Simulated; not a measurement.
# Ni2P2, a composed functional: a self-consistent calculation at fixed positions

Program: an electronic-structure code (development build), plane waves with its own PAW datasets. The cell is a known structure type with other elements put in, at an estimated volume. It was generated, and needn't be a real material.

## Input

Lengths are in Å, energies in eV and positions fractional. Keys for the starting density, mixing and convergence are left out.

```yaml
crystal:
  lattice:
    - [1.746851, 3.025632, 0.0]
    - [-1.746851, 3.025632, 0.0]
    - [0.0, 0.0, 4.858399]
  atoms:
    - { symbol: Ni, position: [0.0, 0.0, 0.0] }
    - { symbol: Ni, position: [0.0, 0.0, 0.5] }
    - { symbol: P, position: [0.33333, 0.33334, 0.25] }
    - { symbol: P, position: [0.66666, 0.66667, 0.75] }
kpoints:
  mp_grid: { grid: [4, 4, 2], shift: [0, 0, 0] }
magnetization:
  spin_polarized: false
scf:
  occupations: { method: methfessel_paxton, width: 0.1188 }
hamiltonian:
  pseudopotentials: { kind: paw }
  xc:
    exchange: pbe
    correlation: pbe
    exx: { coeff: 0.116, omega: 0.118 }
basis:
  ecutwfc: 420
```

## Result

The hybrid ran on the mesh above. Its free energy and density were then corrected to a 6×6×4 mesh, by adding the change that a PBE run showed between the two meshes.

- Free energy: -13190.8527 eV per cell, -3297.7132 eV per atom (its zero depends on the PAW datasets)
- Valence electrons: 46
- k-points at the start of the run: 8
- Spin: not polarised

Electrons near each atom are the smooth valence density's integral over a sphere (radii in Å: Ni 1.38, P 1.39). The spheres may overlap, only waves up to 11 Å⁻¹ are summed, and the values aren't ionic charges.

| Atom | Electrons |
|---|---|
| Ni 1 | 18.26 |
| Ni 2 | 18.26 |
| P 3 | 4.75 |
| P 4 | 4.75 |

Long-wave Fourier components of the smooth valence density, as the integral over the cell of the density times exp(-iG·r), in electrons:

| h k l | d, Å | Re | Im |
|---|---|---|---|
| 0 1 0 | 3.026 | 25.6 | 0.00 |
| 1 0 0 | 3.026 | 25.6 | 0.00 |
| 1 1 0 | 3.026 | 25.6 | 0.00 |
| 0 1 1 | 2.568 | -1.94 | 0.00 |
| 0 1 -1 | 2.568 | 1.94 | 0.00 |
| 1 0 1 | 2.568 | -1.94 | 0.00 |
| 1 0 -1 | 2.568 | 1.94 | 0.00 |
| 1 1 1 | 2.568 | 1.94 | 0.00 |
| 1 1 -1 | 2.568 | -1.94 | 0.00 |
| 0 0 2 | 2.429 | 22.3 | 0.00 |
| 0 1 2 | 1.894 | 20.1 | 0.00 |
| 0 1 -2 | 1.894 | 20.1 | 0.00 |
| 1 0 2 | 1.894 | 20.1 | 0.00 |
| 1 0 -2 | 1.894 | 20.1 | 0.00 |

This state isn't known to be the ground state. Spin polarisation was switched off, and a magnetic state may lie much lower.
